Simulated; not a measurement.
# Ni2Cs2F6, PBE: a self-consistent calculation at fixed positions

Program: an electronic-structure code (development build), plane waves with its own PAW datasets. The cell is disordered. It was generated, and needn't be a real material.

## Input

Lengths are in Å, energies in eV and positions fractional. Keys for the starting density, mixing and convergence are left out.

```yaml
crystal:
  lattice:
    - [6.754137, -0.04776, -0.15922]
    - [-0.927619, 4.820034, 0.239866]
    - [-0.211641, 0.118083, 5.919415]
  atoms:
    - { symbol: Ni, position: [0.417125, 0.696107, 0.304219] }
    - { symbol: Ni, position: [0.297457, 0.566103, 0.714077] }
    - { symbol: Cs, position: [0.720664, 0.394278, 0.026576] }
    - { symbol: Cs, position: [0.970606, 0.972369, 0.547806] }
    - { symbol: F, position: [0.193395, 0.347783, 0.212643] }
    - { symbol: F, position: [0.320519, 0.098426, 0.136688] }
    - { symbol: F, position: [0.161567, 0.237621, 0.94537] }
    - { symbol: F, position: [0.493285, 0.113157, 0.40559] }
    - { symbol: F, position: [0.564546, 0.859244, 0.802141] }
    - { symbol: F, position: [0.529825, 0.410019, 0.565447] }
kpoints:
  mp_grid: { grid: [3, 4, 3], shift: [0.5, 0.0, 0.0] }
magnetization:
  spin_polarized: false
scf:
  occupations: { method: fermi_dirac }
  lower_state_search: "off"
hamiltonian:
  pseudopotentials: { kind: paw }
  xc: pbe
basis:
  ecutwfc: 420
```

## Result

- Free energy: -27860.4396 eV per cell, -2786.0440 eV per atom (its zero depends on the PAW datasets)
- Energy extrapolated to zero smearing: -27860.2177 eV per cell
- Valence electrons: 96
- k-points at the start of the run: 19
- Spin: not polarised

Electrons near each atom are the smooth valence density's integral over a sphere (radii in Å: Ni 1.38, Cs 1.40, F 0.96). The spheres may overlap, only waves up to 11 Å⁻¹ are summed, and the values aren't ionic charges.

| Atom | Electrons |
|---|---|
| Ni 1 | 17.06 |
| Ni 2 | 17.09 |
| Cs 3 | 6.70 |
| Cs 4 | 6.69 |
| F 5 | 6.68 |
| F 6 | 6.62 |
| F 7 | 6.67 |
| F 8 | 6.60 |
| F 9 | 6.64 |
| F 10 | 6.63 |

Long-wave Fourier components of the smooth valence density, as the integral over the cell of the density times exp(-iG·r), in electrons:

| h k l | d, Å | Re | Im |
|---|---|---|---|
| 1 0 0 | 6.617 | -30.6 | -30.7 |
| 0 0 1 | 5.902 | -6.34 | -2.48 |
| 0 1 0 | 4.808 | -13.0 | 0.93 |
| 1 0 -1 | 4.508 | 14.0 | -6.32 |
| 1 0 1 | 4.308 | 7.11 | 6.18 |
| 1 -1 0 | 4.305 | 6.37 | 25.5 |
| 0 1 1 | 3.852 | -2.09 | -18.6 |
| 1 -1 -1 | 3.633 | 8.71 | -5.77 |
| 0 1 -1 | 3.615 | 6.42 | -2.74 |
| 1 1 0 | 3.575 | 7.28 | -1.58 |
| 1 -1 1 | 3.341 | -6.29 | 0.03 |
| 2 0 0 | 3.309 | -0.04 | 9.64 |
| 1 1 1 | 3.090 | -32.5 | -6.17 |
| 1 1 -1 | 3.026 | -1.99 | -18.7 |

This state isn't known to be the ground state. Spin polarisation was switched off, and a magnetic state may lie much lower.
